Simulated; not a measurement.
# Li4O6, a composed functional: a self-consistent calculation at fixed positions

Program: an electronic-structure code (development build), plane waves with its own PAW datasets. The cell is a known structure type with other elements put in, then strained and with its atoms displaced. It was generated, and needn't be a real material.

## Input

Lengths are in Å, energies in eV and positions fractional. Keys for the starting density, mixing and convergence are left out.

```yaml
crystal:
  lattice:
    - [2.513126, 4.322821, -0.027665]
    - [-2.50628, 4.318868, -0.044331]
    - [-2.49326, 1.400138, 4.602578]
  atoms:
    - { symbol: Li, position: [0.387901, 0.23249, 0.142931] }
    - { symbol: Li, position: [0.621298, 0.759452, 0.869564] }
    - { symbol: Li, position: [0.153083, 0.704291, 0.435069] }
    - { symbol: Li, position: [0.850556, 0.295524, 0.56331] }
    - { symbol: O, position: [0.549229, 0.22245, 0.705462] }
    - { symbol: O, position: [0.232027, 0.834807, 0.712676] }
    - { symbol: O, position: [0.942462, 0.51429, 0.70868] }
    - { symbol: O, position: [0.463591, 0.761171, 0.283766] }
    - { symbol: O, position: [0.777406, 0.170138, 0.283553] }
    - { symbol: O, position: [0.054286, 0.506405, 0.283022] }
kpoints:
  mp_grid: { grid: [3, 3, 2], shift: [0, 0, 0] }
magnetization:
  spin_polarized: false
scf:
  occupations: { method: fermi_dirac, width: 0.0415 }
hamiltonian:
  pseudopotentials: { kind: paw }
  xc: { preset: r2scan0, exx: 0.126 }
basis:
  ecutwfc: 500
```

## Result

The hybrid ran on the mesh above. Its free energy and density were then corrected to a 4×5×4 mesh, by adding the change that an r2SCAN run showed between the two meshes.

- Free energy: -4211.0988 eV per cell, -421.1099 eV per atom (its zero depends on the PAW datasets)
- Valence electrons: 48
- k-points at the start of the run: 10
- Spin: not polarised

Electrons near each atom are the smooth valence density's integral over a sphere (radii in Å: Li 1.40, O 0.95). The spheres may overlap, only waves up to 11 Å⁻¹ are summed, and the values aren't ionic charges.

| Atom | Electrons |
|---|---|
| Li 1 | 3.39 |
| Li 2 | 3.55 |
| Li 3 | 4.82 |
| Li 4 | 4.79 |
| O 5 | 5.31 |
| O 6 | 5.31 |
| O 7 | 5.30 |
| O 8 | 5.31 |
| O 9 | 5.31 |
| O 10 | 5.31 |

Long-wave Fourier components of the smooth valence density, as its integral over the cell times exp(-iG·r), in electrons:

| h k l | d, Å | Re | Im |
|---|---|---|---|
| 0 0 1 | 4.622 | -8.72 | -0.29 |
| 1 1 0 | 4.144 | 0.94 | 0.08 |
| 1 0 0 | 4.142 | 0.58 | 0.52 |
| 0 1 1 | 4.123 | 1.66 | 0.84 |
| 0 1 0 | 3.700 | -4.49 | 0.65 |
| 1 0 -1 | 3.685 | -4.56 | 0.06 |
| 1 1 1 | 3.640 | -3.91 | -0.65 |
| 1 1 -1 | 2.726 | -4.64 | 0.04 |
| 1 0 1 | 2.706 | -3.73 | -0.03 |
| 0 1 2 | 2.690 | -4.72 | -0.48 |
| 1 -1 -1 | 2.510 | -3.45 | 0.61 |
| 2 1 0 | 2.500 | -3.78 | 0.34 |
| 1 2 1 | 2.496 | -4.43 | 0.37 |
| 0 1 -1 | 2.352 | 2.57 | -0.25 |

This state isn't known to be the ground state.
